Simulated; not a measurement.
# RbBr, a composed functional: a self-consistent calculation at fixed positions

Program: an electronic-structure code (development build), plane waves with its own PAW datasets. The cell is strained, with displaced atoms. It was generated, and needn't be a real material.

## Input

Lengths are in Å, energies in eV and positions fractional. Keys for the starting density, mixing and convergence are left out.

```yaml
crystal:
  lattice:
    - [0.046163, 3.445951, 3.364914]
    - [3.572476, 0.009948, 3.401129]
    - [3.507724, 3.417414, 0.0747]
  atoms:
    - { symbol: Rb, position: [0.020056, 0.029559, 0.973424] }
    - { symbol: Br, position: [0.494214, 0.52721, 0.482293] }
kpoints:
  mp_grid: { grid: [3, 3, 3], shift: [0, 0, 0] }
magnetization:
  spin_polarized: false
scf:
  occupations: { method: fermi_dirac }
hamiltonian:
  pseudopotentials: { kind: paw }
  xc: { exchange: pbe, correlation: pbe, exx: { coeff: 0.076 } }
basis:
  ecutwfc: 420
```

## Result

The hybrid ran on the mesh above. Its free energy and density were then corrected to a 5×5×5 mesh, by adding the change that a PBE run showed between the two meshes.

- Free energy: -6055.3193 eV per cell, -3027.6597 eV per atom (its zero depends on the PAW datasets)
- Valence electrons: 16
- k-points at the start of the run: 14
- Spin: not polarised

Electrons near each atom are the smooth valence density's integral over a sphere (radii in Å: Rb 1.40, Br 1.40). The spheres may overlap, only waves up to 11 Å⁻¹ are summed, and the values aren't ionic charges.

| Atom | Electrons |
|---|---|
| Rb 1 | 7.46 |
| Br 2 | 6.11 |

Long-wave Fourier components of the smooth valence density, as its integral over the cell times exp(-iG·r), in electrons:

| h k l | d, Å | Re | Im |
|---|---|---|---|
| 1 1 1 | 4.009 | 1.13 | -0.70 |
| 0 1 0 | 3.991 | 1.16 | -0.28 |
| 1 0 0 | 3.937 | 1.16 | -0.85 |
| 0 0 1 | 3.893 | 1.16 | 0.44 |
| 0 1 1 | 3.516 | 8.77 | -0.32 |
| 1 0 1 | 3.426 | 8.47 | 0.74 |
| 1 1 0 | 3.344 | 8.00 | -1.92 |
| 1 2 1 | 2.463 | 4.62 | -1.33 |
| 1 -1 0 | 2.461 | 4.77 | 0.55 |
| 1 1 2 | 2.447 | 4.75 | 0.22 |
| 2 1 1 | 2.407 | 4.45 | -0.76 |
| 1 0 -1 | 2.385 | 4.33 | -0.94 |
| 0 1 -1 | 2.380 | 4.19 | -1.42 |
| 0 2 1 | 2.125 | 1.19 | -0.22 |

This state isn't known to be the ground state.
